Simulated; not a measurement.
# F6MoNa, PBE: a self-consistent calculation at fixed positions

Program: an electronic-structure code (development build), plane waves with its own PAW datasets. The cell is strained, with displaced atoms. It was generated, and needn't be a real material.

## Input

Lengths are in Å, energies in eV and positions fractional. Keys for the starting density, mixing and convergence are left out.

```yaml
crystal:
  lattice:
    - [-0.043826, 4.137012, 4.16282]
    - [4.084982, 0.03693, 4.082065]
    - [4.171341, 4.142615, -0.049429]
  atoms:
    - { symbol: F, position: [0.801921, 0.215487, 0.208936] }
    - { symbol: F, position: [0.186931, 0.78552, 0.199772] }
    - { symbol: F, position: [0.220945, 0.753348, 0.783635] }
    - { symbol: F, position: [0.842643, 0.196377, 0.749299] }
    - { symbol: F, position: [0.221224, 0.201334, 0.786044] }
    - { symbol: F, position: [0.787381, 0.759902, 0.229207] }
    - { symbol: Mo, position: [0.995547, 0.018629, 0.990735] }
    - { symbol: Na, position: [0.489953, 0.518426, 0.515125] }
kpoints:
  mp_grid: { grid: [4, 4, 4], shift: [0.0, 0.0, 0.5] }
magnetization:
  spin_polarized: false
scf:
  occupations: { method: fermi_dirac }
  lower_state_search: "off"
hamiltonian:
  pseudopotentials: { kind: paw }
  xc: pbe
basis:
  ecutwfc: 420
```

## Result

- Free energy: -11293.5586 eV per cell, -1411.6948 eV per atom (its zero depends on the PAW datasets)
- Energy extrapolated to zero smearing: -11293.4597 eV per cell
- Valence electrons: 65
- k-points at the start of the run: 32
- Spin: not polarised

Electrons near each atom are the smooth valence density's integral over a sphere (radii in Å: F 0.96, Mo 1.40, Na 1.40). The spheres may overlap, only waves up to 11 Å⁻¹ are summed, and the values aren't ionic charges.

| Atom | Electrons |
|---|---|
| F 1 | 6.85 |
| F 2 | 6.92 |
| F 3 | 6.76 |
| F 4 | 6.93 |
| F 5 | 6.89 |
| F 6 | 6.75 |
| Mo 7 | 16.07 |
| Na 8 | 8.34 |

Long-wave Fourier components of the smooth valence density, as the integral over the cell of the density times exp(-iG·r), in electrons:

| h k l | d, Å | Re | Im |
|---|---|---|---|
| 0 0 1 | 4.833 | 10.0 | 1.59 |
| 1 0 0 | 4.825 | 14.6 | -1.09 |
| 1 1 1 | 4.758 | 11.3 | 1.76 |
| 0 1 0 | 4.701 | 9.96 | 0.55 |
| 0 1 1 | 4.148 | 29.5 | 0.05 |
| 1 1 0 | 4.146 | 29.8 | -2.42 |
| 1 0 1 | 4.121 | 32.0 | -1.63 |
| 1 0 -1 | 2.979 | 4.17 | -1.05 |
| 1 1 2 | 2.939 | 5.43 | -4.79 |
| 2 1 1 | 2.934 | 7.66 | -1.24 |
| 0 1 -1 | 2.911 | 4.87 | -1.32 |
| 1 -1 0 | 2.909 | 6.82 | 3.51 |
| 1 2 1 | 2.887 | 3.79 | -4.10 |
| 0 1 2 | 2.527 | -3.04 | 1.16 |

This state isn't known to be the ground state.
